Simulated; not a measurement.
# Li4Mg2Yb2, PBE +U: a self-consistent calculation at fixed positions

Program: an electronic-structure code (development build), plane waves with its own PAW datasets. The cell is a known structure type with other elements put in, at an estimated volume. It was generated, and needn't be a real material.

## Input

Lengths are in Å, energies in eV and positions fractional. Keys for the starting density, mixing and convergence are left out.

```yaml
crystal:
  lattice:
    - [4.51117929, 0.0, 0.0]
    - [-2.25558964, 3.90679611, 0.0]
    - [0.0, 0.0, 8.97910169]
  atoms:
    - { symbol: Li, position: [0.3333, 0.6667, 0.5808] }
    - { symbol: Li, position: [0.6666, 0.3333, 0.0808] }
    - { symbol: Li, position: [0.3333, 0.6667, 0.9192] }
    - { symbol: Li, position: [0.6667, 0.3334, 0.4192] }
    - { symbol: Mg, position: [0.0, 0.0, 0.25] }
    - { symbol: Mg, position: [0.0, 0.0, 0.75] }
    - { symbol: Yb, position: [0.3333, 0.6667, 0.25], spin: 1.0 }
    - { symbol: Yb, position: [0.6666, 0.3333, 0.75], spin: -1.0 }
kpoints:
  mp_grid: { grid: [5, 5, 2], shift: [0.0, 0.0, 0.0] }
magnetization:
  spin_polarized: true
scf:
  occupations: { method: gaussian, width: 0.0282 }
hamiltonian:
  pseudopotentials: { kind: paw }
  xc: pbe
  hubbard: { projectors: atomic, sites: [{ species: Yb, l: f, u_eff: 7.19 }] }
basis:
  ecutwfc: 420
```

## Result

- Free energy: -32249.6726 eV per cell, -4031.2091 eV per atom (its zero depends on the PAW datasets)
- Energy extrapolated to zero smearing: -32249.6713 eV per cell
- Valence electrons: 80
- k-points at the start of the run: 26
- Spin: collinear
- Total spin moment of the cell: about -1.0 μB

Electrons near each atom are the smooth valence density's integral over a sphere (radii in Å: Li 1.40, Mg 1.40, Yb 1.40). The spheres may overlap, only waves up to 11 Å⁻¹ are summed, and the values aren't ionic charges. The spin moments are the program's own, from other spheres that don't overlap.

| Atom | Electrons | Spin moment, μB |
|---|---|---|
| Li 1 | 2.73 | -0.07 |
| Li 2 | 2.73 | -0.07 |
| Li 3 | 2.73 | -0.07 |
| Li 4 | 2.73 | -0.07 |
| Mg 5 | 9.22 | -0.03 |
| Mg 6 | 9.22 | -0.03 |
| Yb 7 | 22.36 | -0.05 |
| Yb 8 | 22.36 | -0.05 |

Long-wave Fourier components of the smooth valence density, as its integral over the cell times exp(-iG·r), in electrons:

| h k l | d, Å | Re | Im |
|---|---|---|---|
| 0 0 2 | 4.490 | -51.5 | 0.00 |
| 0 1 0 | 3.907 | -7.12 | 0.00 |
| 1 0 0 | 3.907 | -7.13 | -0.01 |
| 1 -1 0 | 3.907 | -7.14 | -0.01 |
| 0 1 1 | 3.582 | 27.7 | 0.00 |
| 0 1 -1 | 3.582 | -27.7 | 0.00 |
| 1 0 1 | 3.582 | -27.7 | -0.01 |
| 1 0 -1 | 3.582 | 27.7 | 0.01 |
| 1 -1 1 | 3.582 | 27.7 | 0.01 |
| 1 -1 -1 | 3.582 | -27.7 | -0.01 |
| 0 1 2 | 2.947 | 0.55 | 0.00 |
| 0 1 -2 | 2.947 | 0.55 | 0.00 |
| 1 0 2 | 2.947 | 0.56 | 0.01 |
| 1 0 -2 | 2.947 | 0.56 | 0.00 |

This state isn't known to be the ground state.
